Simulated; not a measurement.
# Nd2As2, PBE +U: a self-consistent calculation at fixed positions

Program: an electronic-structure code (development build), plane waves with its own PAW datasets. The cell is a known structure type with other elements put in, at an estimated volume. It was generated, and needn't be a real material.

## Input

Lengths are in Å, energies in eV and positions fractional. Keys for the starting density, mixing and convergence are left out.

```yaml
crystal:
  lattice:
    - [5.92859887, 2.96429943, 2.96429943]
    - [2.96429943, 5.92859887, 2.96429943]
    - [2.96429943, 2.96429943, 5.92859887]
  atoms:
    - { symbol: Nd, position: [0.0, 0.0, 0.0], spin: 3.0 }
    - { symbol: Nd, position: [0.5, 0.5, 0.5], spin: -3.0 }
    - { symbol: As, position: [0.25, 0.25, 0.25] }
    - { symbol: As, position: [0.75, 0.75, 0.75] }
kpoints:
  mp_grid: { grid: [5, 5, 5], shift: [0.5, 0.5, 0.5] }
magnetization:
  spin_polarized: true
scf:
  occupations: { method: fermi_dirac }
hamiltonian:
  pseudopotentials: { kind: paw }
  xc: pbe
  hubbard:
    projectors: all-electron-ortho-atomic
    sites: [{ species: Nd, l: f, u_eff: 6.75 }]
basis:
  ecutwfc: 420
```

## Result

- Free energy: -24378.7370 eV per cell, -6094.6843 eV per atom (its zero depends on the PAW datasets)
- Energy extrapolated to zero smearing: -24378.7254 eV per cell
- Valence electrons: 58
- k-points at the start of the run: 63 (the crystal's symmetry wasn't imposed)
- Spin: collinear
- Total spin moment of the cell: about 0.0 μB

Electrons near each atom are the smooth valence density's integral over a sphere (radii in Å: Nd 1.40, As 1.40). The spheres may overlap, only waves up to 11 Å⁻¹ are summed, and the values aren't ionic charges. The spin moments are the program's own, from other spheres that don't overlap.

| Atom | Electrons | Spin moment, μB |
|---|---|---|
| Nd 1 | 11.44 | 3.01 |
| Nd 2 | 11.44 | -3.01 |
| As 3 | 14.26 | 0.00 |
| As 4 | 14.26 | 0.00 |

Long-wave Fourier components of the smooth valence density, as its integral over the cell times exp(-iG·r), in electrons:

| h k l | d, Å | Re | Im |
|---|---|---|---|
| 1 1 0 | 3.423 | -6.91 | 0.00 |
| 0 1 1 | 3.423 | -6.91 | 0.00 |
| 1 0 1 | 3.423 | -6.91 | 0.00 |
| 2 2 2 | 3.423 | -6.91 | 0.00 |
| 1 2 1 | 2.964 | 32.8 | 0.00 |
| 2 1 1 | 2.964 | 32.8 | 0.00 |
| 1 1 2 | 2.964 | 32.8 | 0.00 |
| 0 1 -1 | 2.096 | 21.9 | 0.00 |
| 1 0 -1 | 2.096 | 21.9 | 0.00 |
| 1 -1 0 | 2.096 | 21.9 | 0.00 |
| 3 3 2 | 2.096 | 21.9 | 0.00 |
| 2 3 3 | 2.096 | 21.9 | 0.00 |
| 3 2 3 | 2.096 | 21.9 | 0.00 |
| 0 2 0 | 1.788 | -8.00 | 0.00 |

This state isn't known to be the ground state. An open f shell has many self-consistent states, and a run often ends in a higher one.
